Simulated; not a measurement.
# B8Os6Sc2, a composed functional: a self-consistent calculation at fixed positions

Program: an electronic-structure code (development build), plane waves with its own PAW datasets. The cell is a crystal's, with a point defect. It was generated, and needn't be a real material.

## Input

Lengths are in Å, energies in eV and positions fractional. Keys for the starting density, mixing and convergence are left out.

```yaml
crystal:
  lattice:
    - [2.870977, 0.047501, -0.004614]
    - [1.34052, -5.951687, 0.018415]
    - [0.015357, 0.034496, -9.224109]
  atoms:
    - { symbol: B, position: [0.762277, 0.698454, 0.756608] }
    - { symbol: B, position: [0.407984, 0.27796, 0.269702] }
    - { symbol: Os, position: [0.133385, 0.588668, 0.40662] }
    - { symbol: Os, position: [0.804002, 0.407263, 0.874371] }
    - { symbol: Os, position: [0.788639, 0.396368, 0.616095] }
    - { symbol: Sc, position: [0.234233, 0.590297, 0.118875] }
    - { symbol: B, position: [0.339429, 0.261968, 0.74769] }
    - { symbol: B, position: [0.694853, 0.711007, 0.269904] }
    - { symbol: Os, position: [0.542919, 0.970955, 0.005442] }
    - { symbol: Sc, position: [0.515, 0.999099, 0.492839] }
    - { symbol: B, position: [0.174749, 0.699007, 0.918014] }
    - { symbol: B, position: [0.74871, 0.311455, 0.405589] }
    - { symbol: B, position: [0.859272, 0.322211, 0.105771] }
    - { symbol: B, position: [0.118302, 0.716871, 0.601648] }
    - { symbol: Os, position: [0.048863, 0.983759, 0.762362] }
    - { symbol: Os, position: [0.980388, 0.022671, 0.248778] }
kpoints:
  mp_grid: { grid: [6, 3, 2], shift: [0.0, 0.5, 0.0] }
magnetization:
  spin_polarized: false
scf:
  occupations: { method: fermi_dirac, width: 0.0223 }
  lower_state_search: "off"
hamiltonian:
  pseudopotentials: { kind: paw }
  xc: { exchange: r2scan, correlation: pbesol }
basis:
  ecutwfc: 500
```

## Result

- Free energy: -74002.6436 eV per cell, -4625.1652 eV per atom (its zero depends on the PAW datasets)
- Energy extrapolated to zero smearing: -74002.6369 eV per cell
- Valence electrons: 142
- k-points at the start of the run: 20
- Spin: not polarised

Electrons near each atom are the smooth valence density's integral over a sphere (radii in Å: B 1.15, Os 1.40, Sc 1.40). The spheres may overlap, only waves up to 11 Å⁻¹ are summed, and the values aren't ionic charges.

| Atom | Electrons |
|---|---|
| B 1 | 3.48 |
| B 2 | 3.57 |
| Os 3 | 15.93 |
| Os 4 | 15.79 |
| Os 5 | 15.88 |
| Sc 6 | 10.94 |
| B 7 | 3.99 |
| B 8 | 3.69 |
| Os 9 | 15.03 |
| Sc 10 | 10.08 |
| B 11 | 3.33 |
| B 12 | 3.65 |
| B 13 | 3.07 |
| B 14 | 3.47 |
| Os 15 | 15.61 |
| Os 16 | 15.56 |

Long-wave Fourier components of the smooth valence density, as its integral over the cell times exp(-iG·r), in electrons:

| h k l | d, Å | Re | Im |
|---|---|---|---|
| 0 0 1 | 9.224 | -0.04 | 4.09 |
| 0 1 0 | 5.973 | 2.72 | -1.46 |
| 0 1 -1 | 5.030 | -1.13 | 5.06 |
| 0 1 1 | 4.997 | 17.9 | -2.17 |
| 0 0 2 | 4.612 | -2.60 | 5.45 |
| 0 1 -2 | 3.663 | -5.78 | 6.18 |
| 0 1 2 | 3.638 | -9.41 | 3.49 |
| 0 0 3 | 3.075 | -1.93 | -1.92 |
| 0 2 0 | 2.986 | 35.8 | 5.55 |
| 0 2 -1 | 2.847 | 23.9 | 5.17 |
| 0 2 1 | 2.835 | -18.5 | 4.12 |
| 1 0 0 | 2.811 | 13.9 | 6.27 |
| 1 1 0 | 2.770 | 8.38 | -1.47 |
| 0 1 -3 | 2.742 | -8.72 | 1.44 |

This state isn't known to be the ground state.
